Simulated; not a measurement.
# Li2Mn2O4, a composed functional: a self-consistent calculation at fixed positions

Program: an electronic-structure code (development build), plane waves with its own PAW datasets. The cell matches entry 4001898 of the Crystallography Open Database, at 1.041 times its volume per atom.

## Input

Lengths are in Å, energies in eV and positions fractional. Keys for the starting density, mixing and convergence are left out.

```yaml
crystal:
  lattice:
    - [4.63506533, 0.0, 0.0]
    - [0.0, 5.82879225, 0.0]
    - [0.0, 0.0, 2.84548829]
  atoms:
    - { symbol: Li, position: [0.25, 0.1161, 0.25] }
    - { symbol: Li, position: [0.75, 0.8839, 0.75] }
    - { symbol: Mn, position: [0.25, 0.63477, 0.25] }
    - { symbol: Mn, position: [0.75, 0.36523, 0.75] }
    - { symbol: O, position: [0.75, 0.1423, 0.25] }
    - { symbol: O, position: [0.25, 0.8577, 0.75] }
    - { symbol: O, position: [0.75, 0.5993, 0.25] }
    - { symbol: O, position: [0.25, 0.4007, 0.75] }
kpoints:
  mp_grid: { grid: [4, 3, 6], shift: [0.0, 0.0, 0.0] }
magnetization:
  spin_polarized: false
scf:
  occupations: { method: tetrahedron }
  lower_state_search: "off"
hamiltonian:
  pseudopotentials: { kind: paw }
  xc:
    exchange: { pbe: { weight: 1.0, kappa: 0.597, mu: 0.2401 } }
    correlation: pbesol
basis:
  ecutwfc: 420
```

## Result

- Free energy: -10501.6752 eV per cell, -1312.7094 eV per atom (its zero depends on the PAW datasets)
- Valence electrons: 60
- k-points at the start of the run: 24
- Spin: not polarised

Electrons near each atom are the smooth valence density's integral over a sphere (radii in Å: Li 1.40, Mn 1.40, O 0.95). The spheres may overlap, only waves up to 11 Å⁻¹ are summed, and the values aren't ionic charges.

| Atom | Electrons |
|---|---|
| Li 1 | 3.11 |
| Li 2 | 3.11 |
| Mn 3 | 15.08 |
| Mn 4 | 15.08 |
| O 5 | 5.67 |
| O 6 | 5.67 |
| O 7 | 5.64 |
| O 8 | 5.64 |

Long-wave Fourier components of the smooth valence density, as its integral over the cell times exp(-iG·r), in electrons:

| h k l | d, Å | Re | Im |
|---|---|---|---|
| 0 1 0 | 5.829 | -15.9 | 0.00 |
| 1 1 0 | 3.628 | 16.3 | 0.00 |
| 1 -1 0 | 3.628 | -16.3 | 0.00 |
| 0 2 0 | 2.914 | -1.21 | 0.00 |
| 0 1 1 | 2.557 | 10.1 | 0.00 |
| 0 1 -1 | 2.557 | -10.1 | 0.00 |
| 1 2 0 | 2.467 | -6.51 | 0.00 |
| 1 -2 0 | 2.467 | 6.51 | 0.00 |
| 1 0 1 | 2.425 | -6.09 | 0.00 |
| 1 0 -1 | 2.425 | 6.09 | 0.00 |
| 2 0 0 | 2.317 | -34.9 | 0.00 |
| 1 1 1 | 2.239 | 7.46 | 0.00 |
| 1 1 -1 | 2.239 | -7.46 | 0.00 |
| 1 -1 1 | 2.239 | 7.46 | 0.00 |

This state isn't known to be the ground state.
